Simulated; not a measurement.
# CaPb3, BLYP with spin-orbit coupling: a self-consistent calculation at fixed positions

Program: an electronic-structure code (development build), plane waves with its own PAW datasets. The cell is strained, with displaced atoms. It was generated, and needn't be a real material.

## Input

Lengths are in Å, energies in eV and positions fractional. Keys for the starting density, mixing and convergence are left out.

```yaml
crystal:
  lattice:
    - [4.846419, -0.005761, -0.012149]
    - [-0.005761, 4.834127, -0.025189]
    - [-0.012149, -0.025189, 4.893206]
  atoms:
    - { symbol: Ca, position: [0.974718, 0.992649, 0.982098] }
    - { symbol: Pb, position: [0.002467, 0.543774, 0.517779] }
    - { symbol: Pb, position: [0.499297, 0.974433, 0.519262] }
    - { symbol: Pb, position: [0.526215, 0.553445, 0.025435] }
kpoints:
  mp_grid: { grid: [4, 4, 4], shift: [0.5, 0.5, 0.0] }
magnetization:
  noncollinear: true
  spin_orbit: true
scf:
  occupations: { method: methfessel_paxton, width: 0.09 }
hamiltonian:
  pseudopotentials: { kind: paw_fr }
  xc: blyp
basis:
  ecutwfc: 420
```

## Result

- Free energy: -37745.2020 eV per cell, -9436.3005 eV per atom (its zero depends on the PAW datasets)
- Energy extrapolated to zero smearing: -37745.2017 eV per cell
- Valence electrons: 52
- k-points at the start of the run: 32
- Spin: spinor wavefunctions, with every site's spin moment under 0.01 μB

Electrons near each atom are the smooth valence density's integral over a sphere (radii in Å: Ca 1.40, Pb 1.40). The spheres may overlap, only waves up to 11 Å⁻¹ are summed, and the values aren't ionic charges.

| Atom | Electrons |
|---|---|
| Ca 1 | 8.48 |
| Pb 2 | 12.15 |
| Pb 3 | 12.16 |
| Pb 4 | 12.16 |

Long-wave Fourier components of the smooth valence density, as its integral over the cell times exp(-iG·r), in electrons:

| h k l | d, Å | Re | Im |
|---|---|---|---|
| 0 0 1 | 4.893 | -3.20 | 1.66 |
| 1 0 0 | 4.846 | -3.11 | 2.76 |
| 0 1 0 | 4.834 | -2.31 | 8.53 |
| 0 1 -1 | 3.457 | -2.08 | -2.67 |
| 1 0 -1 | 3.452 | -2.45 | 0.58 |
| 1 0 1 | 3.435 | -2.19 | 4.51 |
| 1 -1 0 | 3.427 | -2.17 | 1.27 |
| 0 1 1 | 3.421 | -2.09 | 1.55 |
| 1 1 0 | 3.418 | -3.12 | -1.73 |
| 1 1 -1 | 2.817 | 25.5 | -1.11 |
| 1 -1 1 | 2.812 | 25.8 | 0.39 |
| 1 -1 -1 | 2.802 | 25.3 | 4.53 |
| 1 1 1 | 2.788 | 23.7 | -4.98 |
| 0 0 2 | 2.446 | 21.4 | -3.51 |

This state isn't known to be the ground state.
